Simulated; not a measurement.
# KLuSe2, PBE: a self-consistent calculation at fixed positions

Program: an electronic-structure code (development build), plane waves with its own PAW datasets. The cell is a known structure type with other elements put in, at an estimated volume. It was generated, and needn't be a real material.

## Input

Lengths are in Å, energies in eV and positions fractional. Keys for the starting density, mixing and convergence are left out.

```yaml
crystal:
  lattice:
    - [4.114058, 0.0, 0.0]
    - [-2.057029, 3.562884, 0.0]
    - [-2.057029, 1.187628, 7.406177]
  atoms:
    - { symbol: K, position: [0.0, 0.0, 0.0] }
    - { symbol: Lu, position: [0.5, 0.5, 0.5] }
    - { symbol: Se, position: [0.23463, 0.76537, 0.70389] }
    - { symbol: Se, position: [0.76537, 0.23463, 0.29611] }
kpoints:
  mp_grid: { grid: [5, 5, 3], shift: [0.5, 0.5, 0.0] }
magnetization:
  spin_polarized: false
scf:
  occupations: { method: fermi_dirac }
  lower_state_search: "off"
hamiltonian:
  pseudopotentials: { kind: paw }
  xc: pbe
basis:
  ecutwfc: 420
```

## Result

- Free energy: -27215.1686 eV per cell, -6803.7922 eV per atom (its zero depends on the PAW datasets)
- Energy extrapolated to zero smearing: -27215.1686 eV per cell
- Valence electrons: 66
- k-points at the start of the run: 24
- Spin: not polarised

Electrons near each atom are the smooth valence density's integral over a sphere (radii in Å: K 1.40, Lu 1.40, Se 1.40). The spheres may overlap, only waves up to 11 Å⁻¹ are summed, and the values aren't ionic charges.

| Atom | Electrons |
|---|---|
| K 1 | 7.91 |
| Lu 2 | 22.80 |
| Se 3 | 15.15 |
| Se 4 | 15.15 |

Long-wave Fourier components of the smooth valence density, as its integral over the cell times exp(-iG·r), in electrons:

| h k l | d, Å | Re | Im |
|---|---|---|---|
| 0 0 1 | 7.406 | -23.7 | 0.00 |
| 0 0 2 | 3.703 | 4.28 | 0.00 |
| 0 1 0 | 3.518 | -10.5 | 0.00 |
| 1 0 0 | 3.518 | -10.5 | 0.00 |
| 1 -1 -1 | 3.518 | -10.5 | 0.00 |
| 0 1 1 | 3.393 | 0.71 | 0.00 |
| 1 0 -1 | 3.393 | 0.71 | 0.00 |
| 1 -1 0 | 3.393 | 0.71 | 0.00 |
| 0 1 -1 | 2.999 | 42.5 | 0.00 |
| 1 0 1 | 2.999 | 42.5 | 0.00 |
| 1 -1 -2 | 2.999 | 42.5 | 0.00 |
| 0 1 2 | 2.780 | -2.05 | 0.00 |
| 1 0 -2 | 2.780 | -2.05 | 0.00 |
| 1 -1 1 | 2.780 | -2.06 | 0.00 |

This state isn't known to be the ground state.
